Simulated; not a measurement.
# Au4Dy4Cd2, r2SCAN +U: a self-consistent calculation at fixed positions

Program: an electronic-structure code (development build), plane waves with its own PAW datasets. The cell is a known structure type with other elements put in, at an estimated volume. It was generated, and needn't be a real material.

## Input

Lengths are in Å, energies in eV and positions fractional. Keys for the starting density, mixing and convergence are left out.

```yaml
crystal:
  lattice:
    - [7.70811512, 0.0, 0.0]
    - [0.0, 7.70811512, 0.0]
    - [0.0, 0.0, 3.89997256]
  atoms:
    - { symbol: Au, position: [0.38158, 0.88158, 0.0], spin: 0.0 }
    - { symbol: Au, position: [0.11842, 0.38158, 0.0], spin: 0.0 }
    - { symbol: Au, position: [0.61842, 0.11842, 0.0], spin: 0.0 }
    - { symbol: Au, position: [0.88158, 0.61842, 0.0], spin: 0.0 }
    - { symbol: Dy, position: [0.17634, 0.67634, 0.5], spin: 5.0 }
    - { symbol: Dy, position: [0.32366, 0.17634, 0.5], spin: 5.0 }
    - { symbol: Dy, position: [0.82366, 0.32366, 0.5], spin: 5.0 }
    - { symbol: Dy, position: [0.67634, 0.82366, 0.5], spin: 5.0 }
    - { symbol: Cd, position: [0.0, 0.0, 0.0], spin: 0.0 }
    - { symbol: Cd, position: [0.5, 0.5, 0.0], spin: 0.0 }
kpoints:
  mp_grid: { grid: [3, 3, 5], shift: [0.5, 0.5, 0.5] }
magnetization:
  spin_polarized: true
scf:
  occupations: { method: fermi_dirac }
hamiltonian:
  pseudopotentials: { kind: paw }
  xc: r2scan
  hubbard:
    projectors: all-electron-ortho-atomic
    sites: [{ species: Dy, l: f, u: 5.64, j: 0.7 }]
basis:
  ecutwfc: 500
```

## Result

- Free energy: -111670.8922 eV per cell, -11167.0892 eV per atom (its zero depends on the PAW datasets)
- Energy extrapolated to zero smearing: -111670.7848 eV per cell
- Valence electrons: 196
- k-points at the start of the run: 23 (the crystal's symmetry wasn't imposed)
- Spin: collinear
- Total spin moment of the cell: about 21.3 μB

Electrons near each atom are the smooth valence density's integral over a sphere (radii in Å: Au 1.40, Dy 1.40, Cd 1.40). The spheres may overlap, only waves up to 11 Å⁻¹ are summed, and the values aren't ionic charges. The spin moments are the program's own, from other spheres that don't overlap.

| Atom | Electrons | Spin moment, μB |
|---|---|---|
| Au 1 | 18.06 | -0.01 |
| Au 2 | 18.06 | -0.01 |
| Au 3 | 18.06 | -0.01 |
| Au 4 | 18.06 | -0.01 |
| Dy 5 | 17.66 | 5.11 |
| Dy 6 | 17.66 | 5.11 |
| Dy 7 | 17.66 | 5.11 |
| Dy 8 | 17.66 | 5.11 |
| Cd 9 | 18.73 | 0.00 |
| Cd 10 | 18.73 | 0.00 |

Long-wave Fourier components of the smooth valence density, as its integral over the cell times exp(-iG·r), in electrons:

| h k l | d, Å | Re | Im |
|---|---|---|---|
| 1 1 0 | 5.450 | -13.6 | 0.00 |
| 1 -1 0 | 5.450 | -13.6 | 0.00 |
| 0 0 1 | 3.900 | 29.4 | 0.00 |
| 0 2 0 | 3.854 | 0.70 | 0.00 |
| 2 0 0 | 3.854 | 0.70 | 0.00 |
| 1 2 0 | 3.447 | -3.62 | 0.00 |
| 1 -2 0 | 3.447 | 3.60 | 0.00 |
| 2 1 0 | 3.447 | 3.61 | 0.00 |
| 2 -1 0 | 3.447 | -3.60 | 0.00 |
| 1 1 1 | 3.172 | 11.7 | 0.00 |
| 1 1 -1 | 3.172 | 11.7 | 0.00 |
| 1 -1 1 | 3.172 | 11.7 | 0.00 |
| 1 -1 -1 | 3.172 | 11.7 | 0.00 |
| 0 2 1 | 2.741 | 56.6 | 0.00 |

A later search on this cell and these settings reached a lower state, so the state above isn't the ground state. An open f shell has many self-consistent states, and a run often ends in a higher one.
